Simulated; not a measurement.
# Mg2Ga2N4, r2SCAN: a self-consistent calculation at fixed positions

Program: an electronic-structure code (development build), plane waves with its own PAW datasets. The cell is a known structure type with other elements put in, at an estimated volume. It was generated, and needn't be a real material.

## Input

Lengths are in Å, energies in eV and positions fractional. Keys for the starting density, mixing and convergence are left out.

```yaml
crystal:
  lattice:
    - [2.918075, 0.0, 0.0]
    - [-1.459033, 2.527132, 0.0]
    - [0.0, 0.0, 10.576623]
  atoms:
    - { symbol: Mg, position: [0.0, 0.0, 0.0] }
    - { symbol: Mg, position: [0.0, 0.0, 0.5] }
    - { symbol: Ga, position: [0.33333, 0.66667, 0.75] }
    - { symbol: Ga, position: [0.66666, 0.33333, 0.25] }
    - { symbol: "N", position: [0.33333, 0.66667, 0.1384] }
    - { symbol: "N", position: [0.66666, 0.33333, 0.6384] }
    - { symbol: "N", position: [0.33333, 0.66667, 0.3616] }
    - { symbol: "N", position: [0.66667, 0.33334, 0.8616] }
kpoints:
  mp_grid: { grid: [7, 7, 2], shift: [0.0, 0.0, 0.5] }
magnetization:
  spin_polarized: false
scf:
  occupations: { method: cold, width: 0.012 }
  lower_state_search: "off"
hamiltonian:
  pseudopotentials: { kind: paw }
  xc: r2scan
basis:
  ecutwfc: 500
```

## Result

- Free energy: -12973.0278 eV per cell, -1621.6285 eV per atom (its zero depends on the PAW datasets)
- Energy extrapolated to zero smearing: -12973.0277 eV per cell
- Valence electrons: 66
- k-points at the start of the run: 8
- Spin: not polarised

Electrons near each atom are the smooth valence density's integral over a sphere (radii in Å: Mg 1.40, Ga 1.40, N 1.02). The spheres may overlap, only waves up to 11 Å⁻¹ are summed, and the values aren't ionic charges.

| Atom | Electrons |
|---|---|
| Mg 1 | 9.49 |
| Mg 2 | 9.49 |
| Ga 3 | 12.84 |
| Ga 4 | 12.84 |
| N 5 | 4.93 |
| N 6 | 4.93 |
| N 7 | 4.93 |
| N 8 | 4.93 |

Long-wave Fourier components of the smooth valence density, as its integral over the cell times exp(-iG·r), in electrons:

| h k l | d, Å | Re | Im |
|---|---|---|---|
| 0 0 2 | 5.288 | -8.17 | 0.00 |
| 0 0 4 | 2.644 | 18.3 | 0.00 |
| 0 1 0 | 2.527 | -1.00 | 0.00 |
| 1 -1 0 | 2.527 | -1.00 | 0.00 |
| 1 0 0 | 2.527 | -1.00 | 0.00 |
| 0 1 1 | 2.458 | -6.45 | 0.00 |
| 0 1 -1 | 2.458 | 6.45 | 0.00 |
| 1 -1 1 | 2.458 | -6.45 | 0.00 |
| 1 -1 -1 | 2.458 | 6.45 | 0.00 |
| 1 0 1 | 2.458 | 6.45 | 0.00 |
| 1 0 -1 | 2.458 | -6.45 | 0.00 |
| 0 1 2 | 2.280 | 21.0 | 0.00 |
| 0 1 -2 | 2.280 | 21.0 | 0.00 |
| 1 -1 2 | 2.280 | 21.0 | 0.00 |

This state isn't known to be the ground state.
